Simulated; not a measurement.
# Ca4Zr4O12, r2SCAN: a self-consistent calculation at fixed positions

Program: an electronic-structure code (development build), plane waves with its own PAW datasets. The cell is a slab in vacuum. It was generated, and needn't be a real material.

## Input

Lengths are in Å, energies in eV and positions fractional. Keys for the starting density, mixing and convergence are left out.

```yaml
crystal:
  lattice:
    - [5.513239, 0.0, 0.0]
    - [-2.801239, -4.742268, 0.0]
    - [0.0, 0.0, 17.193123]
  atoms:
    - { symbol: Ca, position: [0.755721, 0.266011, 0.09654] }
    - { symbol: Ca, position: [0.091613, 0.932222, 0.230431] }
    - { symbol: Ca, position: [0.42271, 0.598648, 0.359869] }
    - { symbol: Ca, position: [0.768107, 0.283114, 0.489286] }
    - { symbol: Zr, position: [0.078743, 0.911638, 0.034501] }
    - { symbol: Zr, position: [0.42513, 0.598087, 0.158385] }
    - { symbol: Zr, position: [0.764998, 0.274013, 0.295131] }
    - { symbol: Zr, position: [0.09595, 0.941874, 0.42678] }
    - { symbol: O, position: [0.753407, 0.754986, 0.097748] }
    - { symbol: O, position: [0.086948, 0.425701, 0.229492] }
    - { symbol: O, position: [0.42922, 0.104406, 0.363183] }
    - { symbol: O, position: [0.759968, 0.775171, 0.489716] }
    - { symbol: O, position: [0.259611, 0.254595, 0.099654] }
    - { symbol: O, position: [0.592214, 0.934833, 0.228541] }
    - { symbol: O, position: [0.924866, 0.605176, 0.358916] }
    - { symbol: O, position: [0.263028, 0.270421, 0.49029] }
    - { symbol: O, position: [0.244623, 0.756157, 0.096252] }
    - { symbol: O, position: [0.591051, 0.421888, 0.227881] }
    - { symbol: O, position: [0.933719, 0.114131, 0.361194] }
    - { symbol: O, position: [0.270682, 0.778184, 0.490466] }
kpoints:
  mp_grid: { grid: [4, 4, 1], shift: [0.5, 0.5, 0.0] }
magnetization:
  spin_polarized: false
scf:
  occupations: { method: fermi_dirac }
  lower_state_search: "off"
hamiltonian:
  pseudopotentials: { kind: paw }
  xc: r2scan
basis:
  ecutwfc: 500
```

## Result

- Free energy: -30909.8775 eV per cell, -1545.4939 eV per atom (its zero depends on the PAW datasets)
- Energy extrapolated to zero smearing: -30909.7016 eV per cell
- Valence electrons: 160
- k-points at the start of the run: 8
- Spin: not polarised

Electrons near each atom are the smooth valence density's integral over a sphere (radii in Å: Ca 1.40, Zr 1.40, O 0.95). The spheres may overlap, only waves up to 11 Å⁻¹ are summed, and the values aren't ionic charges.

| Atom | Electrons |
|---|---|
| Ca 1 | 8.35 |
| Ca 2 | 8.34 |
| Ca 3 | 8.33 |
| Ca 4 | 8.25 |
| Zr 5 | 10.70 |
| Zr 6 | 11.37 |
| Zr 7 | 11.60 |
| Zr 8 | 11.59 |
| O 9 | 5.93 |
| O 10 | 5.89 |
| O 11 | 5.89 |
| O 12 | 5.59 |
| O 13 | 5.86 |
| O 14 | 5.86 |
| O 15 | 5.90 |
| O 16 | 5.62 |
| O 17 | 5.90 |
| O 18 | 5.88 |
| O 19 | 5.89 |
| O 20 | 5.58 |

Long-wave Fourier components of the smooth valence density, as the integral over the cell of the density times exp(-iG·r), in electrons:

| h k l | d, Å | Re | Im |
|---|---|---|---|
| 0 0 1 | 17.193 | -15.3 | -94.8 |
| 0 0 2 | 8.597 | 7.73 | -2.11 |
| 0 0 3 | 5.731 | -15.6 | -28.1 |
| 1 -1 0 | 4.786 | 2.30 | -8.50 |
| 1 0 0 | 4.747 | 7.92 | -2.43 |
| 0 1 0 | 4.742 | 6.01 | 1.11 |
| 1 -1 1 | 4.611 | 3.89 | 3.06 |
| 1 -1 -1 | 4.611 | 3.70 | -0.06 |
| 1 0 1 | 4.576 | -0.59 | -3.14 |
| 1 0 -1 | 4.576 | -3.55 | -3.47 |
| 0 1 1 | 4.572 | -4.71 | 7.99 |
| 0 1 -1 | 4.572 | -0.27 | 4.44 |
| 0 0 4 | 4.298 | 4.06 | -5.05 |
| 1 -1 2 | 4.182 | 14.5 | -16.0 |

This state isn't known to be the ground state.
